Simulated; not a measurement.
# NiAg2O2, LDA +U with spin-orbit coupling: a self-consistent calculation at fixed positions

Program: an electronic-structure code (development build), plane waves with its own PAW datasets. The cell is strained, with displaced atoms. It was generated, and needn't be a real material.

## Input

Lengths are in Å, energies in eV and positions fractional. Keys for the starting density, mixing and convergence are left out.

```yaml
crystal:
  lattice:
    - [2.749178, -0.068614, 0.01849]
    - [-1.434011, 2.536415, -0.021496]
    - [-1.34366, 0.829528, 7.79066]
  atoms:
    - { symbol: Ni, position: [0.030114, 0.030892, 0.006093], spin: 2, spin_axis: [-0.22435, 0.96516, 0.13464] }
    - { symbol: Ag, position: [0.191906, 0.753095, 0.639359] }
    - { symbol: Ag, position: [0.82165, 0.216974, 0.355429] }
    - { symbol: O, position: [0.394568, 0.639593, 0.11487] }
    - { symbol: O, position: [0.632946, 0.410272, 0.868642] }
kpoints:
  mp_grid: { grid: [8, 7, 3], shift: [0.5, 0.5, 0.5] }
magnetization:
  noncollinear: true
  spin_orbit: true
scf:
  occupations: { method: gaussian, width: 0.2539 }
hamiltonian:
  pseudopotentials: { kind: paw_fr }
  xc: lda
  hubbard:
    projectors: all-electron-ortho-atomic
    sites: [{ species: Ni, l: d, u_eff: 4.59 }]
basis:
  ecutwfc: 420
```

## Result

- Free energy: -21799.8358 eV per cell, -4359.9672 eV per atom (its zero depends on the PAW datasets)
- Energy extrapolated to zero smearing: -21799.8156 eV per cell
- Valence electrons: 68
- k-points at the start of the run: 168
- Spin: spinor wavefunctions
- Total spin moment of the cell: about (-0.2, 0.9, 0.1) μB

Electrons near each atom are the smooth valence density's integral over a sphere (radii in Å: Ni 1.38, Ag 1.40, O 0.95). The spheres may overlap, only waves up to 11 Å⁻¹ are summed, and the values aren't ionic charges. The spin moments are the program's own, under a smooth weight round each atom that overlaps its neighbours', so an atom can show some of a neighbour's spin and they needn't add up to the total.

| Atom | Electrons | Spin moment (x, y, z), μB |
|---|---|---|
| Ni 1 | 19.20 | -0.20, 0.87, 0.12 |
| Ag 2 | 18.19 | 0.00, 0.00, 0.00 |
| Ag 3 | 18.19 | 0.00, 0.00, 0.00 |
| O 4 | 5.75 | -0.04, 0.18, 0.02 |
| O 5 | 5.64 | -0.02, 0.09, 0.01 |

Eigenvalues of the Hubbard occupation matrices (spin and orbital together):

- Ni 1 3d: 0.32 0.40 0.70 0.93 0.99 0.99 0.99 0.99 0.99 0.99

Long-wave Fourier components of the smooth valence density, as the integral over the cell of the density times exp(-iG·r), in electrons:

| h k l | d, Å | Re | Im |
|---|---|---|---|
| 0 0 1 | 7.803 | 3.00 | -0.59 |
| 0 0 2 | 3.902 | 9.03 | -1.30 |
| 0 0 3 | 2.601 | 27.0 | -1.28 |
| 0 1 0 | 2.488 | 8.76 | -1.21 |
| 1 -1 -1 | 2.441 | 10.7 | -0.06 |
| 0 1 1 | 2.440 | -6.52 | -4.66 |
| 1 -1 0 | 2.413 | -5.21 | 2.60 |
| 1 0 0 | 2.349 | 14.3 | -2.12 |
| 1 0 -1 | 2.310 | -7.98 | -0.59 |
| 0 1 -1 | 2.307 | 18.5 | 0.74 |
| 1 -1 -2 | 2.253 | 17.3 | -1.02 |
| 0 1 2 | 2.197 | 32.9 | -0.96 |
| 1 0 1 | 2.193 | 13.0 | -2.53 |
| 1 -1 1 | 2.191 | 33.7 | -1.85 |

This state isn't known to be the ground state.
